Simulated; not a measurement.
# MgCl2O2H4Li2Au2Sn2, r2SCAN: a self-consistent calculation at fixed positions

Program: an electronic-structure code (development build), plane waves with its own PAW datasets. The cell is a stack of two films. It was generated, and needn't be a real material.

## Input

Lengths are in Å, energies in eV and positions fractional. Keys for the starting density, mixing and convergence are left out.

```yaml
crystal:
  lattice:
    - [4.364664, 0.056585, -0.145453]
    - [0.222578, -5.744546, -0.279663]
    - [-0.36739, 0.485974, 10.563455]
  atoms:
    - { symbol: Mg, position: [0.512784, 0.494525, 0.050473] }
    - { symbol: Cl, position: [0.004453, 0.699537, 0.16646] }
    - { symbol: Cl, position: [0.225304, 0.125691, 0.388827] }
    - { symbol: O, position: [0.575943, 0.220392, 0.158936] }
    - { symbol: O, position: [0.666472, 0.6024, 0.395695] }
    - { symbol: H, position: [0.447607, 0.202909, 0.222223] }
    - { symbol: H, position: [0.718703, 0.061614, 0.149798] }
    - { symbol: H, position: [0.782102, 0.62265, 0.320483] }
    - { symbol: H, position: [0.496727, 0.75006, 0.388665] }
    - { symbol: Li, position: [0.651768, 0.735056, 0.577602] }
    - { symbol: Li, position: [0.661887, 0.238272, 0.576678] }
    - { symbol: Au, position: [0.663946, 0.986303, 0.881561] }
    - { symbol: Au, position: [0.165224, 0.48079, 0.729338] }
    - { symbol: Sn, position: [0.155287, 0.989216, 0.729212] }
    - { symbol: Sn, position: [0.658202, 0.49127, 0.870505] }
kpoints:
  mp_grid: { grid: [4, 3, 2], shift: [0.5, 0.5, 0.5] }
magnetization:
  spin_polarized: false
scf:
  occupations: { method: fermi_dirac }
  lower_state_search: "off"
hamiltonian:
  pseudopotentials: { kind: paw }
  xc: r2scan
basis:
  ecutwfc: 500
```

## Result

- Free energy: -44111.8761 eV per cell, -2940.7917 eV per atom (its zero depends on the PAW datasets)
- Energy extrapolated to zero smearing: -44111.8376 eV per cell
- Valence electrons: 112
- k-points at the start of the run: 12
- Spin: not polarised

Electrons near each atom are the smooth valence density's integral over a sphere (radii in Å: Mg 1.40, Cl 1.28, O 0.95, H 0.66, Li 1.40, Au 1.40, Sn 1.40). The spheres may overlap, only waves up to 11 Å⁻¹ are summed, and the values aren't ionic charges.

| Atom | Electrons |
|---|---|
| Mg 1 | 9.48 |
| Cl 2 | 6.22 |
| Cl 3 | 6.18 |
| O 4 | 6.00 |
| O 5 | 5.88 |
| H 6 | 1.19 |
| H 7 | 0.75 |
| H 8 | 1.00 |
| H 9 | 0.74 |
| Li 10 | 2.66 |
| Li 11 | 2.41 |
| Au 12 | 17.88 |
| Au 13 | 17.96 |
| Sn 14 | 12.24 |
| Sn 15 | 12.61 |

Long-wave Fourier components of the smooth valence density, as its integral over the cell times exp(-iG·r), in electrons:

| h k l | d, Å | Re | Im |
|---|---|---|---|
| 0 0 1 | 10.510 | 18.8 | 31.1 |
| 0 1 0 | 5.728 | -9.46 | -1.28 |
| 0 0 2 | 5.255 | -20.4 | 13.1 |
| 0 1 -1 | 5.241 | -2.70 | -1.47 |
| 0 1 1 | 4.842 | -2.56 | 0.62 |
| 1 0 0 | 4.357 | -13.1 | 7.20 |
| 1 0 -1 | 4.120 | -21.9 | 9.96 |
| 0 1 -2 | 4.068 | 2.06 | -7.41 |
| 1 0 1 | 3.935 | -7.66 | 23.2 |
| 0 1 2 | 3.703 | -3.70 | 9.87 |
| 0 0 3 | 3.503 | -7.48 | -15.6 |
| 1 1 0 | 3.503 | -0.73 | 6.63 |
| 1 0 -2 | 3.467 | -0.60 | 30.5 |
| 1 1 -1 | 3.439 | 10.7 | 17.4 |

This state isn't known to be the ground state.
